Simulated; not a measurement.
# Ti2Cl4, r2SCAN: a self-consistent calculation at fixed positions

Program: an electronic-structure code (development build), plane waves with its own PAW datasets. The cell is a known structure type with other elements put in, at an estimated volume. It was generated, and needn't be a real material.

## Input

Lengths are in Å, energies in eV and positions fractional. Keys for the starting density, mixing and convergence are left out.

```yaml
crystal:
  lattice:
    - [6.17632711, 0.0, 0.0]
    - [0.0, 6.17632711, 0.0]
    - [0.0, 0.0, 4.06001898]
  atoms:
    - { symbol: Ti, position: [0.0, 0.0, 0.0], spin: 1.0 }
    - { symbol: Ti, position: [0.5, 0.5, 0.5], spin: 1.0 }
    - { symbol: Cl, position: [0.304, 0.304, 0.0] }
    - { symbol: Cl, position: [0.696, 0.696, 0.0] }
    - { symbol: Cl, position: [0.804, 0.196, 0.5] }
    - { symbol: Cl, position: [0.196, 0.804, 0.5] }
kpoints:
  mp_grid: { grid: [3, 3, 5], shift: [0.0, 0.0, 0.0] }
magnetization:
  spin_polarized: true
scf:
  occupations: { method: fermi_dirac }
hamiltonian:
  pseudopotentials: { kind: paw }
  xc: r2scan
basis:
  ecutwfc: 500
```

## Result

- Free energy: -9353.0884 eV per cell, -1558.8481 eV per atom (its zero depends on the PAW datasets)
- Energy extrapolated to zero smearing: -9353.0840 eV per cell
- Valence electrons: 52
- k-points at the start of the run: 9
- Spin: collinear
- Total spin moment of the cell: about 4.0 μB

Electrons near each atom are the smooth valence density's integral over a sphere (radii in Å: Ti 1.40, Cl 1.28). The spheres may overlap, only waves up to 11 Å⁻¹ are summed, and the values aren't ionic charges. The spin moments are the program's own, from other spheres that don't overlap.

| Atom | Electrons | Spin moment, μB |
|---|---|---|
| Ti 1 | 10.52 | 1.64 |
| Ti 2 | 10.52 | 1.64 |
| Cl 3 | 6.25 | 0.00 |
| Cl 4 | 6.25 | 0.00 |
| Cl 5 | 6.25 | 0.00 |
| Cl 6 | 6.25 | 0.00 |

Long-wave Fourier components of the smooth valence density, as its integral over the cell times exp(-iG·r), in electrons:

| h k l | d, Å | Re | Im |
|---|---|---|---|
| 1 1 0 | 4.367 | 20.3 | 0.00 |
| 1 -1 0 | 4.367 | 20.3 | 0.00 |
| 0 1 1 | 3.393 | 10.3 | 0.00 |
| 0 1 -1 | 3.393 | 10.3 | 0.00 |
| 1 0 1 | 3.393 | 10.3 | 0.00 |
| 1 0 -1 | 3.393 | 10.3 | 0.00 |
| 0 2 0 | 3.088 | 3.64 | 0.00 |
| 2 0 0 | 3.088 | 3.64 | 0.00 |
| 1 1 1 | 2.974 | -12.3 | 0.00 |
| 1 1 -1 | 2.974 | -12.3 | 0.00 |
| 1 -1 1 | 2.974 | 12.3 | 0.00 |
| 1 -1 -1 | 2.974 | 12.3 | 0.00 |
| 1 2 0 | 2.762 | 7.33 | 0.00 |
| 1 -2 0 | 2.762 | -7.33 | 0.00 |

This state isn't known to be the ground state.
